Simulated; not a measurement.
# Bi2Pb3Te2Se4, a composed functional: a self-consistent calculation at fixed positions

Program: an electronic-structure code (development build), plane waves with its own PAW datasets. The cell is a known structure type with other elements put in, then strained and with its atoms displaced. It was generated, and needn't be a real material.

## Input

Lengths are in Å, energies in eV and positions fractional. Keys for the starting density, mixing and convergence are left out.

```yaml
crystal:
  lattice:
    - [4.341211, 0.008591, -0.014352]
    - [-2.163166, 3.734752, 0.009146]
    - [-2.237058, 1.252975, 21.04445]
  atoms:
    - { symbol: Bi, position: [0.017808, 0.913439, 0.18085] }
    - { symbol: Bi, position: [0.966237, 0.059213, 0.821793] }
    - { symbol: Pb, position: [0.704637, 0.107802, 0.316051] }
    - { symbol: Pb, position: [0.271657, 0.787147, 0.654311] }
    - { symbol: Pb, position: [0.448745, 0.428408, 0.484879] }
    - { symbol: Te, position: [0.784669, 0.378052, 0.078471] }
    - { symbol: Te, position: [0.29891, 0.685074, 0.929022] }
    - { symbol: Se, position: [0.374721, 0.573446, 0.266895] }
    - { symbol: Se, position: [0.620032, 0.485079, 0.727771] }
    - { symbol: Se, position: [0.186398, 0.970412, 0.422381] }
    - { symbol: Se, position: [0.937499, 0.237533, 0.583726] }
kpoints:
  mp_grid: { grid: [5, 5, 1], shift: [0.5, 0.5, 0.0] }
magnetization:
  spin_polarized: false
scf:
  occupations: { method: fermi_dirac }
  lower_state_search: "off"
hamiltonian:
  pseudopotentials: { kind: paw }
  xc: { exchange: r2scan, correlation: pbesol }
basis:
  ecutwfc: 500
```

## Result

- Free energy: -96603.1088 eV per cell, -8782.1008 eV per atom (its zero depends on the PAW datasets)
- Energy extrapolated to zero smearing: -96603.0816 eV per cell
- Valence electrons: 168
- k-points at the start of the run: 13
- Spin: not polarised

Electrons near each atom are the smooth valence density's integral over a sphere (radii in Å: Bi 1.40, Pb 1.40, Te 1.40, Se 1.40). The spheres may overlap, only waves up to 11 Å⁻¹ are summed, and the values aren't ionic charges.

| Atom | Electrons |
|---|---|
| Bi 1 | 12.63 |
| Bi 2 | 12.51 |
| Pb 3 | 12.14 |
| Pb 4 | 12.00 |
| Pb 5 | 12.19 |
| Te 6 | 13.93 |
| Te 7 | 13.94 |
| Se 8 | 15.36 |
| Se 9 | 15.05 |
| Se 10 | 15.37 |
| Se 11 | 15.11 |

Long-wave Fourier components of the smooth valence density, as its integral over the cell times exp(-iG·r), in electrons:

| h k l | d, Å | Re | Im |
|---|---|---|---|
| 0 0 1 | 21.036 | -17.8 | -2.80 |
| 0 0 2 | 10.518 | -14.0 | -2.28 |
| 0 0 3 | 7.012 | 0.26 | 4.22 |
| 0 0 4 | 5.259 | 0.60 | 4.10 |
| 0 0 5 | 4.207 | -12.4 | -11.3 |
| 1 0 0 | 3.753 | 4.04 | -8.90 |
| 1 -1 -1 | 3.743 | -8.96 | 0.46 |
| 1 0 -1 | 3.737 | 8.32 | 7.88 |
| 0 1 0 | 3.732 | -4.57 | -2.54 |
| 1 -1 0 | 3.719 | 1.43 | 5.78 |
| 0 1 1 | 3.713 | -7.56 | 4.52 |
| 1 0 1 | 3.654 | 2.31 | 12.8 |
| 1 -1 -2 | 3.651 | -6.62 | -16.1 |
| 0 1 -1 | 3.637 | -8.81 | 19.9 |

This state isn't known to be the ground state.
